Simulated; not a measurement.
# O4Li4Mn4, PBE +U: a self-consistent calculation at fixed positions

Program: an electronic-structure code (development build), plane waves with its own PAW datasets. The cell is a known structure type with other elements put in, at an estimated volume. It was generated, and needn't be a real material.

## Input

Lengths are in Å, energies in eV and positions fractional. Keys for the starting density, mixing and convergence are left out.

```yaml
crystal:
  lattice:
    - [0.0, 0.0, 4.25839759]
    - [4.04411052, -4.04411052, 2.12919929]
    - [4.04411052, 4.04411052, -2.12919929]
  atoms:
    - { symbol: O, position: [0.75, 0.18, 0.18] }
    - { symbol: O, position: [0.07, 0.18, 0.82] }
    - { symbol: O, position: [0.75, 0.82, 0.82] }
    - { symbol: O, position: [0.43, 0.82, 0.18] }
    - { symbol: Li, position: [0.25, 0.18, 0.18] }
    - { symbol: Li, position: [0.57, 0.18, 0.82] }
    - { symbol: Li, position: [0.25, 0.82, 0.82] }
    - { symbol: Li, position: [0.93, 0.82, 0.18] }
    - { symbol: Mn, position: [0.897, 0.203, 0.497] }
    - { symbol: Mn, position: [0.9, 0.497, 0.797] }
    - { symbol: Mn, position: [0.603, 0.797, 0.503] }
    - { symbol: Mn, position: [0.6, 0.503, 0.203] }
kpoints:
  mp_grid: { grid: [5, 3, 3], shift: [0.0, 0.0, 0.0] }
magnetization:
  spin_polarized: true
scf:
  occupations: { method: cold, width: 0.1477 }
hamiltonian:
  pseudopotentials: { kind: paw }
  xc: pbe
  hubbard:
    projectors: all-electron-ortho-atomic
    sites: [{ species: Mn, l: d, u_eff: 2.93 }]
basis:
  ecutwfc: 420
```

## Result

- Free energy: -18681.7015 eV per cell, -1556.8085 eV per atom (its zero depends on the PAW datasets)
- Energy extrapolated to zero smearing: -18681.6993 eV per cell
- Valence electrons: 96
- k-points at the start of the run: 23
- Spin: collinear
- Total spin moment of the cell: about 0.0 μB

Electrons near each atom are the smooth valence density's integral over a sphere (radii in Å: O 0.95, Li 1.40, Mn 1.40). The spheres may overlap, only waves up to 11 Å⁻¹ are summed, and the values aren't ionic charges. The spin moments are the program's own, from other spheres that don't overlap.

| Atom | Electrons | Spin moment, μB |
|---|---|---|
| O 1 | 5.79 | -0.01 |
| O 2 | 5.79 | 0.01 |
| O 3 | 5.79 | -0.01 |
| O 4 | 5.79 | 0.01 |
| Li 5 | 3.23 | 0.00 |
| Li 6 | 3.23 | 0.00 |
| Li 7 | 3.23 | 0.00 |
| Li 8 | 3.23 | 0.00 |
| Mn 9 | 15.09 | -3.13 |
| Mn 10 | 15.09 | 3.12 |
| Mn 11 | 15.09 | -3.13 |
| Mn 12 | 15.09 | 3.12 |

Long-wave Fourier components of the smooth valence density, as its integral over the cell times exp(-iG·r), in electrons:

| h k l | d, Å | Re | Im |
|---|---|---|---|
| 0 0 1 | 5.719 | -5.07 | 0.00 |
| 0 1 0 | 5.719 | -5.08 | 0.00 |
| 0 1 -1 | 4.044 | -8.39 | 0.00 |
| 0 1 1 | 4.044 | -8.39 | 0.00 |
| 1 0 0 | 3.768 | 0.00 | 31.0 |
| 1 0 -1 | 3.768 | 0.00 | -31.0 |
| 1 1 0 | 3.768 | 0.00 | -31.0 |
| 1 1 -1 | 3.768 | 0.00 | 31.0 |
| 0 0 2 | 2.860 | -12.2 | 0.00 |
| 0 2 0 | 2.860 | -12.1 | 0.00 |
| 1 0 1 | 2.757 | 0.00 | 11.6 |
| 1 0 -2 | 2.757 | 0.00 | -12.4 |
| 1 1 1 | 2.757 | 0.00 | -12.4 |
| 1 1 -2 | 2.757 | 0.00 | 11.6 |

This state isn't known to be the ground state.
